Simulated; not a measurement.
# Nd2NiO4, PBE +U: a self-consistent calculation at fixed positions

Program: an electronic-structure code (development build), plane waves with its own PAW datasets. The cell matches entry 1517786 of the Crystallography Open Database, at 1.040 times its volume per atom.

## Input

Lengths are in Å, energies in eV and positions fractional. Keys for the starting density, mixing and convergence are left out.

```yaml
crystal:
  lattice:
    - [-1.95219985, 1.95219985, 6.18686274]
    - [1.95219985, -1.95219985, 6.18686274]
    - [1.95219985, 1.95219985, -6.18686274]
  atoms:
    - { symbol: Nd, position: [0.3612, 0.3612, 0.0] }
    - { symbol: Nd, position: [0.6388, 0.6388, 0.0] }
    - { symbol: Ni, position: [0.0, 0.0, 0.0] }
    - { symbol: O, position: [0.5, 0.0, 0.5] }
    - { symbol: O, position: [0.0, 0.5, 0.5] }
    - { symbol: O, position: [0.185, 0.185, 0.0] }
    - { symbol: O, position: [0.815, 0.815, 0.0] }
kpoints:
  mp_grid: { grid: [5, 5, 6], shift: [0.0, 0.0, 0.5] }
magnetization:
  spin_polarized: true
scf:
  occupations: { method: fermi_dirac, width: 0.0774 }
hamiltonian:
  pseudopotentials: { kind: paw }
  xc: pbe
  hubbard:
    projectors: all-electron-ortho-atomic
    sites: [{ species: Nd, l: f, u_eff: 5.74 }]
basis:
  ecutwfc: 420
```

## Result

- Free energy: -22777.3593 eV per cell, -3253.9085 eV per atom (its zero depends on the PAW datasets)
- Energy extrapolated to zero smearing: -22777.3422 eV per cell
- Valence electrons: 70
- k-points at the start of the run: 45
- Spin: collinear
- Total spin moment of the cell: about 7.2 μB

Electrons near each atom are the smooth valence density's integral over a sphere (radii in Å: Nd 1.40, Ni 1.38, O 0.95). The spheres may overlap, only waves up to 11 Å⁻¹ are summed, and the values aren't ionic charges. The spin moments are the program's own, from other spheres that don't overlap.

| Atom | Electrons | Spin moment, μB |
|---|---|---|
| Nd 1 | 11.47 | 2.84 |
| Nd 2 | 11.47 | 2.84 |
| Ni 3 | 18.13 | 0.95 |
| O 4 | 5.71 | 0.01 |
| O 5 | 5.71 | 0.01 |
| O 6 | 5.62 | 0.04 |
| O 7 | 5.62 | 0.04 |

Long-wave Fourier components of the smooth valence density, as its integral over the cell times exp(-iG·r), in electrons:

| h k l | d, Å | Re | Im |
|---|---|---|---|
| 1 1 -1 | 6.187 | 16.3 | 0.00 |
| 0 1 -1 | 3.723 | 8.21 | 0.00 |
| 0 1 0 | 3.723 | 8.21 | 0.00 |
| 1 0 0 | 3.723 | 8.21 | 0.00 |
| 1 0 -1 | 3.723 | 8.21 | 0.00 |
| 2 2 -2 | 3.093 | 9.69 | 0.00 |
| 1 2 -2 | 2.836 | 15.4 | 0.00 |
| 1 2 -1 | 2.836 | 15.4 | 0.00 |
| 2 1 -1 | 2.836 | 15.4 | 0.00 |
| 2 1 -2 | 2.836 | 15.4 | 0.00 |
| 0 0 1 | 2.761 | 24.8 | 0.00 |
| 1 -1 0 | 2.761 | 24.8 | 0.00 |
| 0 2 -1 | 2.521 | -2.80 | 0.00 |
| 1 1 0 | 2.521 | -2.80 | 0.00 |

This state isn't known to be the ground state. An open f shell has many self-consistent states, and a run often ends in a higher one.
